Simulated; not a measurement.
# LaSeSb2Ag2Mg2, PBE: a self-consistent calculation at fixed positions

Program: an electronic-structure code (development build), plane waves with its own PAW datasets. The cell is a stack of two films. It was generated, and needn't be a real material.

## Input

Lengths are in Å, energies in eV and positions fractional. Keys for the starting density, mixing and convergence are left out.

```yaml
crystal:
  lattice:
    - [4.40336, 0.01324, 0.03432]
    - [-0.019682, -6.496247, -0.02053]
    - [0.058433, 0.023514, 7.580026]
  atoms:
    - { symbol: La, position: [0.194767, 0.627366, 0.164082] }
    - { symbol: Se, position: [0.208571, 0.113262, 0.139497] }
    - { symbol: Sb, position: [0.850429, 0.102273, 0.498511] }
    - { symbol: Sb, position: [0.291437, 0.636818, 0.805667] }
    - { symbol: Ag, position: [0.319242, 0.359379, 0.507006] }
    - { symbol: Ag, position: [0.822657, 0.367576, 0.808383] }
    - { symbol: Mg, position: [0.847193, 0.707063, 0.509964] }
    - { symbol: Mg, position: [0.313009, 0.03544, 0.796186] }
kpoints:
  mp_grid: { grid: [4, 3, 3], shift: [0.5, 0.0, 0.0] }
magnetization:
  spin_polarized: false
scf:
  occupations: { method: fermi_dirac, width: 0.0627 }
  lower_state_search: "off"
hamiltonian:
  pseudopotentials: { kind: paw }
  xc: pbe
total_charge: 1
basis:
  ecutwfc: 420
```

## Result

- Free energy: -43726.5543 eV per cell, -5465.8193 eV per atom (its zero depends on the PAW datasets)
- Energy extrapolated to zero smearing: -43726.5278 eV per cell
- Valence electrons: 114
- k-points at the start of the run: 18
- Spin: not polarised

Electrons near each atom are the smooth valence density's integral over a sphere (radii in Å: La 1.40, Se 1.40, Sb 1.40, Ag 1.40, Mg 1.40). The spheres may overlap, only waves up to 11 Å⁻¹ are summed, and the values aren't ionic charges.

| Atom | Electrons |
|---|---|
| La 1 | 8.19 |
| Se 2 | 14.84 |
| Sb 3 | 13.09 |
| Sb 4 | 13.29 |
| Ag 5 | 18.06 |
| Ag 6 | 18.00 |
| Mg 7 | 8.92 |
| Mg 8 | 8.89 |

Long-wave Fourier components of the smooth valence density, as its integral over the cell times exp(-iG·r), in electrons:

| h k l | d, Å | Re | Im |
|---|---|---|---|
| 0 0 1 | 7.579 | -12.5 | 20.1 |
| 0 1 0 | 6.496 | -8.96 | -20.9 |
| 0 1 -1 | 4.947 | 1.03 | 20.8 |
| 0 1 1 | 4.917 | 4.46 | -7.41 |
| 1 0 0 | 4.403 | 11.2 | -21.7 |
| 1 0 1 | 3.833 | -10.2 | -16.5 |
| 0 0 2 | 3.790 | 2.63 | 1.66 |
| 1 0 -1 | 3.782 | 8.11 | -9.43 |
| 1 -1 0 | 3.655 | 2.87 | 0.23 |
| 1 1 0 | 3.635 | 3.51 | -2.73 |
| 1 -1 1 | 3.313 | -20.7 | -32.3 |
| 1 1 1 | 3.289 | 13.5 | -16.5 |
| 0 1 -2 | 3.282 | 4.30 | 5.02 |
| 1 -1 -1 | 3.271 | -20.3 | 10.1 |

This state isn't known to be the ground state.
